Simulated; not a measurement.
# H4Ge2, r2SCAN: a self-consistent calculation at fixed positions

Program: an electronic-structure code (development build), plane waves with its own PAW datasets. The cell is a known structure type with other elements put in, at an estimated volume. It was generated, and needn't be a real material.

## Input

Lengths are in Å, energies in eV and positions fractional. Keys for the starting density, mixing and convergence are left out.

```yaml
crystal:
  lattice:
    - [3.011784, 0.0, 0.0]
    - [0.0, 3.011784, 0.0]
    - [0.0, 0.0, 6.168541]
  atoms:
    - { symbol: H, position: [0.0, 0.5, 0.33] }
    - { symbol: H, position: [0.5, 0.0, 0.67] }
    - { symbol: H, position: [0.0, 0.0, 0.0] }
    - { symbol: H, position: [0.5, 0.5, 0.0] }
    - { symbol: Ge, position: [0.0, 0.5, 0.735] }
    - { symbol: Ge, position: [0.5, 0.0, 0.265] }
kpoints:
  mp_grid: { grid: [6, 6, 3], shift: [0.0, 0.0, 0.0] }
magnetization:
  spin_polarized: false
scf:
  occupations: { method: fermi_dirac }
  lower_state_search: "off"
hamiltonian:
  pseudopotentials: { kind: paw }
  xc: r2scan
basis:
  ecutwfc: 500
```

## Result

- Free energy: -8664.6481 eV per cell, -1444.1080 eV per atom (its zero depends on the PAW datasets)
- Energy extrapolated to zero smearing: -8664.6261 eV per cell
- Valence electrons: 32
- k-points at the start of the run: 20
- Spin: not polarised

Electrons near each atom are the smooth valence density's integral over a sphere (radii in Å: H 0.66, Ge 1.40). The spheres may overlap, only waves up to 11 Å⁻¹ are summed, and the values aren't ionic charges.

| Atom | Electrons |
|---|---|
| H 1 | 0.58 |
| H 2 | 0.58 |
| H 3 | 0.56 |
| H 4 | 0.56 |
| Ge 5 | 12.63 |
| Ge 6 | 12.63 |

Long-wave Fourier components of the smooth valence density, as its integral over the cell times exp(-iG·r), in electrons:

| h k l | d, Å | Re | Im |
|---|---|---|---|
| 0 0 1 | 6.168 | -1.39 | 0.00 |
| 0 0 2 | 3.084 | -18.5 | 0.00 |
| 0 1 1 | 2.706 | 0.00 | -16.9 |
| 0 1 -1 | 2.706 | 0.00 | 16.9 |
| 1 0 1 | 2.706 | 0.00 | 16.9 |
| 1 0 -1 | 2.706 | 0.00 | -16.9 |
| 0 1 2 | 2.155 | 0.00 | 2.15 |
| 0 1 -2 | 2.155 | 0.00 | -2.15 |
| 1 0 2 | 2.155 | 0.00 | -2.15 |
| 1 0 -2 | 2.155 | 0.00 | 2.15 |
| 1 1 0 | 2.130 | -15.3 | 0.00 |
| 1 -1 0 | 2.130 | -15.3 | 0.00 |
| 0 0 3 | 2.056 | 5.98 | 0.00 |
| 1 1 1 | 2.013 | 2.65 | 0.00 |

This state isn't known to be the ground state.
